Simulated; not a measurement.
# CH4, PBE: a self-consistent calculation at fixed positions

Program: an electronic-structure code (development build), plane waves with its own PAW datasets. The system is an isolated atom, molecule or cluster in a periodic box.

## Input

Lengths are in Å, energies in eV and positions fractional. Keys for the starting density, mixing and convergence are left out.

```yaml
crystal:
  lattice:
    - [10.344301, 0.0, 0.0]
    - [0.0, 10.526477, 0.0]
    - [0.0, 0.0, 10.494434]
  atoms:
    - { symbol: C, position: [0.496474259, 0.49805824, 0.496569361] }
    - { symbol: H, position: [0.554922317, 0.570436202, 0.540706089] }
    - { symbol: H, position: [0.437128928, 0.538356763, 0.430875365] }
    - { symbol: H, position: [0.439921392, 0.448646717, 0.569124635] }
    - { symbol: H, position: [0.562871072, 0.429563798, 0.453863004] }
kpoints:
  mp_grid: { grid: [1, 1, 1], shift: [0.0, 0.0, 0.0] }
magnetization:
  spin_polarized: false
scf:
  occupations: { method: fermi_dirac }
  lower_state_search: "off"
hamiltonian:
  pseudopotentials: { kind: paw }
  xc: pbe
basis:
  ecutwfc: 420
```

## Result

- Free energy: -315.5792 eV per cell, -63.1158 eV per atom (its zero depends on the PAW datasets)
- Energy extrapolated to zero smearing: -315.5792 eV per cell
- Valence electrons: 8
- k-points at the start of the run: 1
- Spin: not polarised

Electrons near each atom are the smooth valence density's integral over a sphere (radii in Å: C 1.06, H 0.66). The spheres may overlap, only waves up to 11 Å⁻¹ are summed, and the values aren't ionic charges.

| Atom | Electrons |
|---|---|
| C 1 | 4.70 |
| H 2 | 0.89 |
| H 3 | 0.97 |
| H 4 | 0.87 |
| H 5 | 0.87 |

Long-wave Fourier components of the smooth valence density, as its integral over the cell times exp(-iG·r), in electrons:

| h k l | d, Å | Re | Im |
|---|---|---|---|
| 0 1 0 | 10.527 | -7.44 | -0.12 |
| 0 0 1 | 10.494 | -7.44 | -0.11 |
| 1 0 0 | 10.344 | -7.42 | -0.11 |
| 0 1 1 | 7.432 | 6.92 | 0.22 |
| 0 1 -1 | 7.432 | 6.92 | -0.01 |
| 1 1 0 | 7.378 | 6.90 | 0.25 |
| 1 -1 0 | 7.378 | 6.91 | 0.03 |
| 1 0 1 | 7.367 | 6.92 | 0.18 |
| 1 0 -1 | 7.367 | 6.90 | -0.03 |
| 1 1 1 | 6.036 | -6.44 | -0.43 |
| 1 1 -1 | 6.036 | -6.42 | 0.04 |
| 1 -1 1 | 6.036 | -6.46 | 0.02 |
| 1 -1 -1 | 6.036 | -6.43 | -0.04 |
| 0 2 0 | 5.263 | 5.98 | 0.20 |

This state isn't known to be the ground state.
